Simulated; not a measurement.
# Al3Ga10, PBE: a self-consistent calculation at fixed positions

Program: an electronic-structure code (development build), plane waves with its own PAW datasets. The cell is a crystal's, with a point defect. It was generated, and needn't be a real material.

## Input

Lengths are in Å, energies in eV and positions fractional. Keys for the starting density, mixing and convergence are left out.

```yaml
crystal:
  lattice:
    - [8.832309, -0.663069, 0.049674]
    - [-0.663069, 9.362999, 0.1812]
    - [0.014917, 0.054412, 2.651947]
  atoms:
    - { symbol: Al, position: [0.313859, 0.81135, 0.543745] }
    - { symbol: Al, position: [0.190011, 0.330821, 0.477802] }
    - { symbol: Al, position: [0.696011, 0.167844, 0.418612] }
    - { symbol: Ga, position: [0.293036, 0.574192, 0.945217] }
    - { symbol: Ga, position: [0.417587, 0.313207, 0.979251] }
    - { symbol: Ga, position: [0.731523, 0.453287, 0.885239] }
    - { symbol: Ga, position: [0.556913, 0.744733, 0.964285] }
    - { symbol: Ga, position: [0.805266, 0.938121, 0.038793] }
    - { symbol: Ga, position: [0.936191, 0.194843, 0.981312] }
    - { symbol: Ga, position: [0.208723, 0.088966, 0.968371] }
    - { symbol: Ga, position: [0.078902, 0.781385, 0.076205] }
    - { symbol: Ga, position: [0.495889, 0.988973, 0.974564] }
    - { symbol: Ga, position: [0.000998, 0.504104, 0.146997] }
kpoints:
  mp_grid: { grid: [2, 2, 7], shift: [0.5, 0.5, 0.0] }
magnetization:
  spin_polarized: false
scf:
  occupations: { method: fermi_dirac }
  lower_state_search: "off"
hamiltonian:
  pseudopotentials: { kind: paw }
  xc: pbe
basis:
  ecutwfc: 420
```

## Result

- Free energy: -39439.0824 eV per cell, -3033.7756 eV per atom (its zero depends on the PAW datasets)
- Energy extrapolated to zero smearing: -39439.0055 eV per cell
- Valence electrons: 139
- k-points at the start of the run: 14
- Spin: not polarised

Electrons near each atom are the smooth valence density's integral over a sphere (radii in Å: Al 1.40, Ga 1.40). The spheres may overlap, only waves up to 11 Å⁻¹ are summed, and the values aren't ionic charges.

| Atom | Electrons |
|---|---|
| Al 1 | 2.66 |
| Al 2 | 2.56 |
| Al 3 | 2.37 |
| Ga 4 | 12.34 |
| Ga 5 | 12.25 |
| Ga 6 | 11.95 |
| Ga 7 | 12.20 |
| Ga 8 | 12.07 |
| Ga 9 | 12.37 |
| Ga 10 | 12.14 |
| Ga 11 | 12.20 |
| Ga 12 | 12.40 |
| Ga 13 | 12.24 |

Long-wave Fourier components of the smooth valence density, as its integral over the cell times exp(-iG·r), in electrons:

| h k l | d, Å | Re | Im |
|---|---|---|---|
| 0 1 0 | 9.281 | 1.42 | 0.68 |
| 1 0 0 | 8.763 | 1.68 | -5.46 |
| 1 -1 0 | 6.892 | -4.70 | 7.36 |
| 1 1 0 | 5.954 | -3.71 | -0.98 |
| 0 2 0 | 4.641 | 10.1 | 1.40 |
| 2 0 0 | 4.381 | 8.07 | 5.14 |
| 1 -2 0 | 4.372 | 20.4 | 16.0 |
| 2 -1 0 | 4.205 | -16.7 | -6.41 |
| 1 2 0 | 3.874 | -16.8 | -1.30 |
| 2 1 0 | 3.757 | 23.2 | 1.96 |
| 2 -2 0 | 3.446 | -19.6 | 1.49 |
| 0 3 0 | 3.094 | -9.11 | -5.11 |
| 1 -3 0 | 3.060 | -33.8 | -6.23 |
| 2 2 0 | 2.977 | -23.4 | 10.9 |

This state isn't known to be the ground state.
